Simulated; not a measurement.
# HCs2Ge6, r2SCAN: a self-consistent calculation at fixed positions

Program: an electronic-structure code (development build), plane waves with its own PAW datasets. The cell is a known structure type with other elements put in, at an estimated volume, with no exact symmetry. It was generated, and needn't be a real material.

## Input

Lengths are in Å, energies in eV and positions fractional. Keys for the starting density, mixing and convergence are left out.

```yaml
crystal:
  lattice:
    - [-0.00304803, 4.71398636, 4.75195643]
    - [4.74593483, 0.03505285, 4.71385555]
    - [4.77385817, 4.70380983, 0.00712951]
  atoms:
    - { symbol: H, position: [0.982005, 0.022822, 0.012212] }
    - { symbol: Cs, position: [0.247667, 0.233929, 0.264361] }
    - { symbol: Cs, position: [0.758943, 0.765234, 0.760818] }
    - { symbol: Ge, position: [0.233501, 0.76106, 0.7666] }
    - { symbol: Ge, position: [0.813387, 0.246036, 0.749683] }
    - { symbol: Ge, position: [0.742557, 0.222653, 0.244411] }
    - { symbol: Ge, position: [0.205453, 0.786436, 0.243582] }
    - { symbol: Ge, position: [0.746449, 0.776319, 0.244147] }
    - { symbol: Ge, position: [0.223188, 0.216764, 0.798469] }
kpoints:
  mp_grid: { grid: [4, 4, 4], shift: [0.0, 0.5, 0.5] }
magnetization:
  spin_polarized: false
scf:
  occupations: { method: fermi_dirac }
  lower_state_search: "off"
hamiltonian:
  pseudopotentials: { kind: paw }
  xc: r2scan
basis:
  ecutwfc: 500
```

## Result

- Free energy: -37198.8299 eV per cell, -4133.2033 eV per atom (its zero depends on the PAW datasets)
- Energy extrapolated to zero smearing: -37198.7610 eV per cell
- Valence electrons: 103
- k-points at the start of the run: 32
- Spin: not polarised

Electrons near each atom are the smooth valence density's integral over a sphere (radii in Å: H 0.66, Cs 1.40, Ge 1.40). The spheres may overlap, only waves up to 11 Å⁻¹ are summed, and the values aren't ionic charges.

| Atom | Electrons |
|---|---|
| H 1 | 0.58 |
| Cs 2 | 6.83 |
| Cs 3 | 6.80 |
| Ge 4 | 12.57 |
| Ge 5 | 12.68 |
| Ge 6 | 12.65 |
| Ge 7 | 12.63 |
| Ge 8 | 12.59 |
| Ge 9 | 12.68 |

Long-wave Fourier components of the smooth valence density, as its integral over the cell times exp(-iG·r), in electrons:

| h k l | d, Å | Re | Im |
|---|---|---|---|
| 1 0 0 | 5.478 | 11.9 | -0.18 |
| 1 1 1 | 5.474 | 11.0 | -0.40 |
| 0 0 1 | 5.462 | 7.02 | -0.65 |
| 0 1 0 | 5.419 | 12.7 | -0.19 |
| 0 1 1 | 4.761 | 13.3 | -4.24 |
| 1 1 0 | 4.729 | 13.1 | -3.22 |
| 1 0 1 | 4.691 | 14.6 | 2.02 |
| 1 0 -1 | 3.366 | -12.2 | -7.77 |
| 1 1 2 | 3.351 | -11.6 | -3.24 |
| 2 1 1 | 3.347 | -9.19 | 4.36 |
| 1 2 1 | 3.344 | -11.6 | -8.62 |
| 1 -1 0 | 3.333 | -10.3 | 0.24 |
| 0 1 -1 | 3.315 | -10.8 | 1.78 |
| 0 1 2 | 2.872 | -3.60 | -0.52 |

This state isn't known to be the ground state.
